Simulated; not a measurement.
# Gd2Pt2, a composed functional: a self-consistent calculation at fixed positions

Program: an electronic-structure code (development build), plane waves with its own PAW datasets. The cell is a known structure type with other elements put in, at an estimated volume. It was generated, and needn't be a real material.

## Input

Lengths are in Å, energies in eV and positions fractional. Keys for the starting density, mixing and convergence are left out.

```yaml
crystal:
  lattice:
    - [3.882994, 0.0, 0.0]
    - [1.941497, -5.658287, 0.0]
    - [0.0, 0.0, -4.604436]
  atoms:
    - { symbol: Gd, position: [0.138, 0.724, 0.75], spin: 7.0 }
    - { symbol: Gd, position: [0.862, 0.276, 0.25], spin: 7.0 }
    - { symbol: Pt, position: [0.4111, 0.1778, 0.75], spin: 0.0 }
    - { symbol: Pt, position: [0.5889, 0.8222, 0.25], spin: 0.0 }
kpoints:
  mp_grid: { grid: [3, 2, 2], shift: [0, 0, 0] }
magnetization:
  spin_polarized: true
scf:
  occupations: { method: fermi_dirac }
hamiltonian:
  pseudopotentials: { kind: paw }
  xc: { exchange: pbe, correlation: pbe, exx: { coeff: 0.071 } }
basis:
  ecutwfc: 420
```

## Result

The hybrid ran on the mesh above. Its free energy and density were then corrected to a 5×3×4 mesh, by adding the change that a PBE run showed between the two meshes.

- Free energy: -43715.2696 eV per cell, -10928.8174 eV per atom (its zero depends on the PAW datasets)
- Valence electrons: 72
- k-points at the start of the run: 8
- Spin: collinear
- Total spin moment of the cell: about 14.9 μB

Electrons near each atom are the smooth valence density's integral over a sphere (radii in Å: Gd 1.40, Pt 1.40). The spheres may overlap, only waves up to 11 Å⁻¹ are summed, and the values aren't ionic charges. The spin moments are the program's own, from other spheres that don't overlap.

| Atom | Electrons | Spin moment, μB |
|---|---|---|
| Gd 1 | 15.60 | 7.18 |
| Gd 2 | 15.60 | 7.18 |
| Pt 3 | 16.92 | 0.01 |
| Pt 4 | 16.92 | 0.01 |

Long-wave Fourier components of the smooth valence density, as the integral over the cell of the density times exp(-iG·r), in electrons:

| h k l | d, Å | Re | Im |
|---|---|---|---|
| 0 1 0 | 5.658 | 8.75 | 0.00 |
| 1 0 0 | 3.673 | -6.08 | 0.00 |
| 1 1 0 | 3.673 | -6.09 | 0.00 |
| 0 1 1 | 3.571 | -0.73 | 0.00 |
| 0 1 -1 | 3.571 | 0.73 | 0.00 |
| 1 0 1 | 2.871 | 26.2 | 0.00 |
| 1 0 -1 | 2.871 | -26.2 | 0.00 |
| 1 1 1 | 2.871 | -26.2 | 0.00 |
| 1 1 -1 | 2.871 | 26.2 | 0.00 |
| 0 2 0 | 2.829 | -31.4 | 0.00 |
| 1 2 0 | 2.706 | -14.0 | 0.00 |
| 1 -1 0 | 2.706 | -14.0 | 0.00 |
| 0 2 1 | 2.410 | 18.6 | 0.00 |
| 0 2 -1 | 2.410 | -18.6 | 0.00 |

This state isn't known to be the ground state. The atoms' spin moments are those before the correction to the finer mesh.
